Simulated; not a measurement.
# Ga2Os2La2, PBEsol: a self-consistent calculation at fixed positions

Program: an electronic-structure code (development build), plane waves with its own PAW datasets. The cell is a known structure type with other elements put in, at an estimated volume. It was generated, and needn't be a real material.

## Input

Lengths are in Å, energies in eV and positions fractional. Keys for the starting density, mixing and convergence are left out.

```yaml
crystal:
  lattice:
    - [4.66684435, 0.0, 0.0]
    - [-2.33342167, 4.04160988, 0.0]
    - [0.0, 0.0, 7.58208489]
  atoms:
    - { symbol: Ga, position: [0.3333, 0.6667, 0.059] }
    - { symbol: Ga, position: [0.6666, 0.3333, 0.559] }
    - { symbol: Os, position: [0.3333, 0.6667, 0.444] }
    - { symbol: Os, position: [0.6666, 0.3333, 0.944] }
    - { symbol: La, position: [0.0, 0.0, 0.247] }
    - { symbol: La, position: [0.0, 0.0, 0.747] }
kpoints:
  mp_grid: { grid: [5, 5, 3], shift: [0.0, 0.0, 0.5] }
magnetization:
  spin_polarized: false
scf:
  occupations: { method: gaussian, width: 0.2578 }
  lower_state_search: "off"
hamiltonian:
  pseudopotentials: { kind: paw }
  xc: pbesol
basis:
  ecutwfc: 420
```

## Result

- Free energy: -42310.5347 eV per cell, -7051.7558 eV per atom (its zero depends on the PAW datasets)
- Energy extrapolated to zero smearing: -42310.4636 eV per cell
- Valence electrons: 80
- k-points at the start of the run: 24
- Spin: not polarised

Electrons near each atom are the smooth valence density's integral over a sphere (radii in Å: Ga 1.40, Os 1.40, La 1.40). The spheres may overlap, only waves up to 11 Å⁻¹ are summed, and the values aren't ionic charges.

| Atom | Electrons |
|---|---|
| Ga 1 | 12.00 |
| Ga 2 | 12.00 |
| Os 3 | 14.61 |
| Os 4 | 14.61 |
| La 5 | 8.27 |
| La 6 | 8.27 |

Long-wave Fourier components of the smooth valence density, as its integral over the cell times exp(-iG·r), in electrons:

| h k l | d, Å | Re | Im |
|---|---|---|---|
| 0 1 0 | 4.042 | -9.99 | 0.00 |
| 1 0 0 | 4.042 | -10.0 | -0.01 |
| 1 -1 0 | 4.042 | -10.0 | -0.01 |
| 0 0 2 | 3.791 | 20.7 | 0.36 |
| 0 1 1 | 3.567 | 12.6 | -1.33 |
| 0 1 -1 | 3.567 | -12.6 | -1.33 |
| 1 0 1 | 3.567 | -12.6 | 1.32 |
| 1 0 -1 | 3.567 | 12.6 | 1.33 |
| 1 -1 1 | 3.567 | 12.6 | -1.32 |
| 1 -1 -1 | 3.567 | -12.6 | -1.33 |
| 0 1 2 | 2.765 | -19.5 | 0.20 |
| 0 1 -2 | 2.765 | -19.5 | -0.20 |
| 1 0 2 | 2.765 | -19.5 | 0.19 |
| 1 0 -2 | 2.765 | -19.5 | -0.20 |

This state isn't known to be the ground state.
